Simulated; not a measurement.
# Ga4Au8, a composed functional: a self-consistent calculation at fixed positions

Program: an electronic-structure code (development build), plane waves with its own PAW datasets. The cell is strained, with displaced atoms. It was generated, and needn't be a real material.

## Input

Lengths are in Å, energies in eV and positions fractional. Keys for the starting density, mixing and convergence are left out.

```yaml
crystal:
  lattice:
    - [3.119311, -0.149944, -0.009681]
    - [1.982045, -8.910783, -0.179797]
    - [0.021181, -0.135884, -6.947755]
  atoms:
    - { symbol: Ga, position: [0.275088, 0.422499, 0.229024] }
    - { symbol: Ga, position: [0.702541, 0.575343, 0.716317] }
    - { symbol: Au, position: [0.329099, 0.352831, 0.5891] }
    - { symbol: Au, position: [0.640518, 0.645152, 0.105128] }
    - { symbol: Au, position: [0.485851, 0.065864, 0.999031] }
    - { symbol: Au, position: [0.5235, 0.942316, 0.498578] }
    - { symbol: Ga, position: [0.054272, 0.872455, 0.194517] }
    - { symbol: Ga, position: [0.943329, 0.12903, 0.694197] }
    - { symbol: Au, position: [0.158671, 0.653892, 0.452297] }
    - { symbol: Au, position: [0.834159, 0.347025, 0.944609] }
    - { symbol: Au, position: [0.112828, 0.820721, 0.823559] }
    - { symbol: Au, position: [0.962264, 0.172625, 0.329886] }
kpoints:
  mp_grid: { grid: [6, 2, 3], shift: [0.5, 0.5, 0.5] }
magnetization:
  spin_polarized: false
scf:
  occupations: { method: fermi_dirac }
  lower_state_search: "off"
hamiltonian:
  pseudopotentials: { kind: paw }
  xc: { exchange: r2scan, correlation: pbesol }
basis:
  ecutwfc: 500
```

## Result

- Free energy: -120601.8906 eV per cell, -10050.1576 eV per atom (its zero depends on the PAW datasets)
- Energy extrapolated to zero smearing: -120601.8413 eV per cell
- Valence electrons: 204
- k-points at the start of the run: 18
- Spin: not polarised

Electrons near each atom are the smooth valence density's integral over a sphere (radii in Å: Ga 1.40, Au 1.40). The spheres may overlap, only waves up to 11 Å⁻¹ are summed, and the values aren't ionic charges.

| Atom | Electrons |
|---|---|
| Ga 1 | 12.31 |
| Ga 2 | 12.39 |
| Au 3 | 18.12 |
| Au 4 | 18.09 |
| Au 5 | 18.01 |
| Au 6 | 18.03 |
| Ga 7 | 12.37 |
| Ga 8 | 12.42 |
| Au 9 | 18.15 |
| Au 10 | 18.06 |
| Au 11 | 17.96 |
| Au 12 | 18.01 |

Long-wave Fourier components of the smooth valence density, as its integral over the cell times exp(-iG·r), in electrons:

| h k l | d, Å | Re | Im |
|---|---|---|---|
| 0 1 0 | 8.800 | 2.22 | -0.82 |
| 0 0 1 | 6.944 | -2.81 | -0.53 |
| 0 1 1 | 5.557 | 3.15 | 0.85 |
| 0 1 -1 | 5.351 | -2.20 | 0.85 |
| 0 2 0 | 4.400 | -3.49 | -1.71 |
| 0 2 1 | 3.784 | -8.69 | 2.29 |
| 0 2 -1 | 3.653 | 6.60 | 4.50 |
| 0 0 2 | 3.472 | 8.03 | -5.79 |
| 0 1 2 | 3.273 | 8.21 | 10.1 |
| 0 1 -2 | 3.188 | 3.69 | -14.5 |
| 1 1 0 | 3.112 | 9.75 | -3.80 |
| 1 0 0 | 3.012 | 9.14 | -5.36 |
| 0 3 0 | 2.933 | 14.3 | -1.78 |
| 1 2 0 | 2.862 | -5.18 | 5.10 |

This state isn't known to be the ground state.
